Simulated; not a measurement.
# Bi2Cd2, a composed functional: a self-consistent calculation at fixed positions

Program: an electronic-structure code (development build), plane waves with its own PAW datasets. The cell is a known structure type with other elements put in, then strained and with its atoms displaced. It was generated, and needn't be a real material.

## Input

Lengths are in Å, energies in eV and positions fractional. Keys for the starting density, mixing and convergence are left out.

```yaml
crystal:
  lattice:
    - [2.565394, 4.154887, 0.179098]
    - [-2.508826, 4.122227, -0.00871]
    - [0.302767, 0.158589, 8.114533]
  atoms:
    - { symbol: Bi, position: [0.337784, 0.362138, 0.406689] }
    - { symbol: Bi, position: [0.617992, 0.662778, 0.856843] }
    - { symbol: Cd, position: [0.341337, 0.339553, 0.97322] }
    - { symbol: Cd, position: [0.63162, 0.686009, 0.517928] }
kpoints:
  mp_grid: { grid: [4, 4, 3], shift: [0.0, 0.5, 0.5] }
magnetization:
  spin_polarized: false
scf:
  occupations: { method: cold, width: 0.2213 }
  lower_state_search: "off"
hamiltonian:
  pseudopotentials: { kind: paw }
  xc: { exchange: r2scan, correlation: pbe }
basis:
  ecutwfc: 500
```

## Result

- Free energy: -41351.8138 eV per cell, -10337.9534 eV per atom (its zero depends on the PAW datasets)
- Energy extrapolated to zero smearing: -41351.8147 eV per cell
- Valence electrons: 70
- k-points at the start of the run: 24
- Spin: not polarised

Electrons near each atom are the smooth valence density's integral over a sphere (radii in Å: Bi 1.40, Cd 1.40). The spheres may overlap, only waves up to 11 Å⁻¹ are summed, and the values aren't ionic charges.

| Atom | Electrons |
|---|---|
| Bi 1 | 12.77 |
| Bi 2 | 12.88 |
| Cd 3 | 18.65 |
| Cd 4 | 18.73 |

Long-wave Fourier components of the smooth valence density, as its integral over the cell times exp(-iG·r), in electrons:

| h k l | d, Å | Re | Im |
|---|---|---|---|
| 0 0 1 | 8.093 | -3.01 | 8.35 |
| 1 0 0 | 4.340 | -33.3 | -3.53 |
| 0 1 0 | 4.298 | -27.3 | 2.24 |
| 1 1 0 | 4.136 | -18.4 | -0.45 |
| 0 0 2 | 4.046 | 31.9 | 21.1 |
| 1 0 1 | 3.966 | -7.28 | -18.5 |
| 0 1 -1 | 3.864 | 10.2 | -12.9 |
| 1 1 1 | 3.743 | 13.0 | 12.3 |
| 0 1 1 | 3.731 | -9.89 | -17.9 |
| 1 0 -1 | 3.698 | 10.6 | -7.46 |
| 1 1 -1 | 3.625 | -10.2 | 15.3 |
| 1 0 2 | 3.092 | -9.29 | -15.1 |
| 0 1 -2 | 3.010 | -18.5 | 7.38 |
| 1 1 2 | 2.951 | -17.2 | -0.13 |

This state isn't known to be the ground state.
